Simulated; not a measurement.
# In2Tm4Ge4, a composed functional: a self-consistent calculation at fixed positions

Program: an electronic-structure code (development build), plane waves with its own PAW datasets. The cell is a known structure type with other elements put in, at an estimated volume. It was generated, and needn't be a real material.

## Input

Lengths are in Å, energies in eV and positions fractional. Keys for the starting density, mixing and convergence are left out.

```yaml
crystal:
  lattice:
    - [7.258014, 0.0, 0.0]
    - [0.0, 7.258014, 0.0]
    - [0.0, 0.0, 4.204331]
  atoms:
    - { symbol: In, position: [0.0, 0.0, 0.0] }
    - { symbol: In, position: [0.5, 0.5, 0.0] }
    - { symbol: Tm, position: [0.17965, 0.67965, 0.5] }
    - { symbol: Tm, position: [0.32035, 0.17965, 0.5] }
    - { symbol: Tm, position: [0.82035, 0.32035, 0.5] }
    - { symbol: Tm, position: [0.67965, 0.82035, 0.5] }
    - { symbol: Ge, position: [0.38192, 0.88192, 0.0] }
    - { symbol: Ge, position: [0.11808, 0.38192, 0.0] }
    - { symbol: Ge, position: [0.61808, 0.11808, 0.0] }
    - { symbol: Ge, position: [0.88192, 0.61808, 0.0] }
kpoints:
  mp_grid: { grid: [3, 3, 4], shift: [0.0, 0.0, 0.5] }
magnetization:
  spin_polarized: false
scf:
  occupations: { method: fermi_dirac }
  lower_state_search: "off"
hamiltonian:
  pseudopotentials: { kind: paw }
  xc: { exchange: { rpbe: 0.28, rpw86: 0.72 }, correlation: pbe }
basis:
  ecutwfc: 420
```

## Result

- Free energy: -80407.6308 eV per cell, -8040.7631 eV per atom (its zero depends on the PAW datasets)
- Energy extrapolated to zero smearing: -80406.8981 eV per cell
- Valence electrons: 174
- k-points at the start of the run: 6
- Spin: not polarised

Electrons near each atom are the smooth valence density's integral over a sphere (radii in Å: In 1.40, Tm 1.40, Ge 1.40). The spheres may overlap, only waves up to 11 Å⁻¹ are summed, and the values aren't ionic charges.

| Atom | Electrons |
|---|---|
| In 1 | 11.41 |
| In 2 | 11.41 |
| Tm 3 | 20.94 |
| Tm 4 | 20.94 |
| Tm 5 | 20.94 |
| Tm 6 | 20.94 |
| Ge 7 | 13.17 |
| Ge 8 | 13.17 |
| Ge 9 | 13.17 |
| Ge 10 | 13.17 |

Long-wave Fourier components of the smooth valence density, as its integral over the cell times exp(-iG·r), in electrons:

| h k l | d, Å | Re | Im |
|---|---|---|---|
| 1 1 0 | 5.132 | -19.7 | 0.00 |
| 1 -1 0 | 5.132 | -19.7 | 0.00 |
| 0 0 1 | 4.204 | -9.40 | 0.00 |
| 0 2 0 | 3.629 | -22.8 | 0.00 |
| 2 0 0 | 3.629 | -22.8 | 0.00 |
| 1 1 1 | 3.252 | 6.18 | 0.00 |
| 1 1 -1 | 3.252 | 6.18 | 0.00 |
| 1 -1 1 | 3.252 | 6.18 | 0.00 |
| 1 -1 -1 | 3.252 | 6.18 | 0.00 |
| 1 2 0 | 3.246 | -18.5 | 0.00 |
| 1 -2 0 | 3.246 | 18.5 | 0.00 |
| 2 1 0 | 3.246 | 18.5 | 0.00 |
| 2 -1 0 | 3.246 | -18.5 | 0.00 |
| 0 2 1 | 2.747 | 54.9 | 0.00 |

This state isn't known to be the ground state.
